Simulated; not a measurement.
# Sc5Pd4Si6, PBE: a self-consistent calculation at fixed positions

Program: an electronic-structure code (development build), plane waves with its own PAW datasets. The cell is strained, with displaced atoms. It was generated, and needn't be a real material.

## Input

Lengths are in Å, energies in eV and positions fractional. Keys for the starting density, mixing and convergence are left out.

```yaml
crystal:
  lattice:
    - [-2.087738, 4.822879, 6.689741]
    - [4.066624, -0.007859, -0.027246]
    - [2.069042, 4.787099, -6.66967]
  atoms:
    - { symbol: Sc, position: [0.025757, 0.003683, 0.982455] }
    - { symbol: Sc, position: [0.279182, 0.270399, 0.716253] }
    - { symbol: Sc, position: [0.727113, 0.823669, 0.241327] }
    - { symbol: Sc, position: [0.680668, 0.537295, 0.664914] }
    - { symbol: Sc, position: [0.315883, 0.530707, 0.327663] }
    - { symbol: Pd, position: [0.400107, 0.201223, 0.110342] }
    - { symbol: Pd, position: [0.898331, 0.15066, 0.55795] }
    - { symbol: Pd, position: [0.549838, 0.796846, 0.915501] }
    - { symbol: Pd, position: [0.088838, 0.86799, 0.406401] }
    - { symbol: Si, position: [0.7398, 0.419679, 0.020428] }
    - { symbol: Si, position: [0.981046, 0.317061, 0.268632] }
    - { symbol: Si, position: [0.263018, 0.782112, 0.959566] }
    - { symbol: Si, position: [0.977651, 0.593816, 0.707229] }
    - { symbol: Si, position: [0.406724, 0.912167, 0.58571] }
    - { symbol: Si, position: [0.587717, 0.128937, 0.410046] }
kpoints:
  mp_grid: { grid: [3, 5, 3], shift: [0.0, 0.0, 0.0] }
magnetization:
  spin_polarized: false
scf:
  occupations: { method: fermi_dirac }
  lower_state_search: "off"
hamiltonian:
  pseudopotentials: { kind: paw }
  xc: pbe
basis:
  ecutwfc: 420
```

## Result

- Free energy: -42395.9211 eV per cell, -2826.3947 eV per atom (its zero depends on the PAW datasets)
- Energy extrapolated to zero smearing: -42395.8260 eV per cell
- Valence electrons: 151
- k-points at the start of the run: 23
- Spin: not polarised

Electrons near each atom are the smooth valence density's integral over a sphere (radii in Å: Sc 1.40, Pd 1.40, Si 1.40). The spheres may overlap, only waves up to 11 Å⁻¹ are summed, and the values aren't ionic charges.

| Atom | Electrons |
|---|---|
| Sc 1 | 9.48 |
| Sc 2 | 9.65 |
| Sc 3 | 9.69 |
| Sc 4 | 9.68 |
| Sc 5 | 9.59 |
| Pd 6 | 17.53 |
| Pd 7 | 17.57 |
| Pd 8 | 17.48 |
| Pd 9 | 17.58 |
| Si 10 | 3.55 |
| Si 11 | 3.90 |
| Si 12 | 3.76 |
| Si 13 | 3.65 |
| Si 14 | 3.60 |
| Si 15 | 3.61 |

Long-wave Fourier components of the smooth valence density, as its integral over the cell times exp(-iG·r), in electrons:

| h k l | d, Å | Re | Im |
|---|---|---|---|
| 1 0 0 | 7.811 | -3.00 | -4.44 |
| 0 0 1 | 7.780 | -4.08 | -4.67 |
| 1 0 -1 | 6.666 | -20.5 | -2.43 |
| 1 0 1 | 4.805 | -39.3 | -5.71 |
| 2 0 -1 | 4.040 | 7.33 | -4.12 |
| 1 0 -2 | 4.027 | 1.84 | -2.72 |
| 2 0 0 | 3.905 | 9.52 | 4.89 |
| 1 -1 -1 | 3.904 | 14.2 | -2.10 |
| 0 0 2 | 3.890 | 11.4 | -0.75 |
| 0 1 0 | 3.875 | 19.9 | 1.28 |
| 1 -1 0 | 3.750 | 25.7 | 3.07 |
| 0 1 1 | 3.740 | 7.41 | -1.99 |
| 2 0 -2 | 3.333 | -2.11 | -12.2 |
| 2 -1 -1 | 3.288 | -3.32 | -10.6 |

This state isn't known to be the ground state.
